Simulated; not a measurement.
# Cr2Si2Lu, PBE: a self-consistent calculation at fixed positions

Program: an electronic-structure code (development build), plane waves with its own PAW datasets. The cell is a known structure type with other elements put in, at an estimated volume. It was generated, and needn't be a real material.

## Input

Lengths are in Å, energies in eV and positions fractional. Keys for the starting density, mixing and convergence are left out.

```yaml
crystal:
  lattice:
    - [0.0, 4.024801, 0.0]
    - [4.024801, 0.0, 0.0]
    - [2.012401, 2.012401, -4.847676]
  atoms:
    - { symbol: Cr, position: [0.75, 0.25, 0.5] }
    - { symbol: Cr, position: [0.25, 0.75, 0.5] }
    - { symbol: Si, position: [0.375, 0.375, 0.25] }
    - { symbol: Si, position: [0.625, 0.625, 0.75] }
    - { symbol: Lu, position: [0.0, 0.0, 0.0] }
kpoints:
  mp_grid: { grid: [5, 5, 4], shift: [0.5, 0.5, 0.0] }
magnetization:
  spin_polarized: false
scf:
  occupations: { method: fermi_dirac, width: 0.0785 }
  lower_state_search: "off"
hamiltonian:
  pseudopotentials: { kind: paw }
  xc: pbe
basis:
  ecutwfc: 420
```

## Result

- Free energy: -22761.0797 eV per cell, -4552.2159 eV per atom (its zero depends on the PAW datasets)
- Energy extrapolated to zero smearing: -22761.0147 eV per cell
- Valence electrons: 61
- k-points at the start of the run: 33
- Spin: not polarised

Electrons near each atom are the smooth valence density's integral over a sphere (radii in Å: Cr 1.40, Si 1.40, Lu 1.40). The spheres may overlap, only waves up to 11 Å⁻¹ are summed, and the values aren't ionic charges.

| Atom | Electrons |
|---|---|
| Cr 1 | 13.76 |
| Cr 2 | 13.76 |
| Si 3 | 3.91 |
| Si 4 | 3.91 |
| Lu 5 | 22.85 |

Long-wave Fourier components of the smooth valence density, as its integral over the cell times exp(-iG·r), in electrons:

| h k l | d, Å | Re | Im |
|---|---|---|---|
| 0 0 1 | 4.848 | -2.64 | 0.00 |
| 0 1 0 | 3.717 | 16.6 | 0.00 |
| 1 0 0 | 3.717 | 16.6 | 0.00 |
| 0 1 1 | 3.717 | 16.6 | 0.00 |
| 1 0 1 | 3.717 | 16.6 | 0.00 |
| 1 1 1 | 2.846 | 0.40 | 0.00 |
| 1 -1 0 | 2.846 | 0.40 | 0.00 |
| 0 1 -1 | 2.520 | 16.2 | 0.00 |
| 1 0 -1 | 2.520 | 16.2 | 0.00 |
| 0 1 2 | 2.520 | 16.2 | 0.00 |
| 1 0 2 | 2.520 | 16.2 | 0.00 |
| 1 1 0 | 2.454 | 31.0 | 0.00 |
| 1 1 2 | 2.454 | 31.0 | 0.00 |
| 1 -1 1 | 2.454 | 31.0 | 0.00 |

This state isn't known to be the ground state.
